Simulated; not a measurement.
# Br5PbO2, PBE: a self-consistent calculation at fixed positions

Program: an electronic-structure code (development build), plane waves with its own PAW datasets. The cell is a crystal's, with a point defect. It was generated, and needn't be a real material.

## Input

Lengths are in Å, energies in eV and positions fractional. Keys for the starting density, mixing and convergence are left out.

```yaml
crystal:
  lattice:
    - [6.527877, -0.004348, -0.006924]
    - [-3.267704, 5.638971, 0.001992]
    - [-3.271832, 1.879479, 6.244337]
  atoms:
    - { symbol: Br, position: [0.728015, 0.913396, 0.245234] }
    - { symbol: Pb, position: [0.08389, 0.577052, 0.238827] }
    - { symbol: Br, position: [0.42913, 0.26989, 0.241909] }
    - { symbol: Br, position: [0.27013, 0.085878, 0.760248] }
    - { symbol: Br, position: [0.922791, 0.43388, 0.765897] }
    - { symbol: Br, position: [0.578974, 0.739763, 0.754628] }
    - { symbol: O, position: [0.333106, 0.667806, 0.009169] }
    - { symbol: O, position: [0.671474, 0.336345, 0.999373] }
kpoints:
  mp_grid: { grid: [4, 4, 3], shift: [0.5, 0.5, 0.0] }
magnetization:
  spin_polarized: false
scf:
  occupations: { method: fermi_dirac }
  lower_state_search: "off"
hamiltonian:
  pseudopotentials: { kind: paw }
  xc: pbe
basis:
  ecutwfc: 420
```

## Result

- Free energy: -26948.3031 eV per cell, -3368.5379 eV per atom (its zero depends on the PAW datasets)
- Energy extrapolated to zero smearing: -26948.0893 eV per cell
- Valence electrons: 61
- k-points at the start of the run: 24
- Spin: not polarised

Electrons near each atom are the smooth valence density's integral over a sphere (radii in Å: Br 1.40, Pb 1.40, O 0.95). The spheres may overlap, only waves up to 11 Å⁻¹ are summed, and the values aren't ionic charges.

| Atom | Electrons |
|---|---|
| Br 1 | 5.79 |
| Pb 2 | 11.66 |
| Br 3 | 5.80 |
| Br 4 | 5.78 |
| Br 5 | 5.76 |
| Br 6 | 5.79 |
| O 7 | 5.23 |
| O 8 | 5.22 |

Long-wave Fourier components of the smooth valence density, as its integral over the cell times exp(-iG·r), in electrons:

| h k l | d, Å | Re | Im |
|---|---|---|---|
| 0 0 1 | 6.241 | 13.5 | -6.06 |
| 1 -1 -1 | 5.414 | -8.26 | -6.04 |
| 1 0 0 | 5.402 | -2.03 | -2.68 |
| 0 1 0 | 5.398 | -11.8 | 3.10 |
| 1 0 -1 | 4.839 | -1.98 | 3.97 |
| 1 -1 0 | 4.835 | -11.4 | 0.17 |
| 0 1 1 | 4.828 | -3.77 | 5.11 |
| 1 -1 -2 | 3.608 | -0.28 | -0.92 |
| 0 1 -1 | 3.602 | -7.60 | -4.75 |
| 1 0 1 | 3.600 | -6.33 | -4.16 |
| 2 -1 -1 | 3.264 | -3.18 | -3.68 |
| 1 -2 -1 | 3.259 | -1.88 | 4.66 |
| 1 1 0 | 3.255 | -3.49 | 4.06 |
| 1 0 -2 | 3.124 | -6.41 | 2.51 |

This state isn't known to be the ground state.
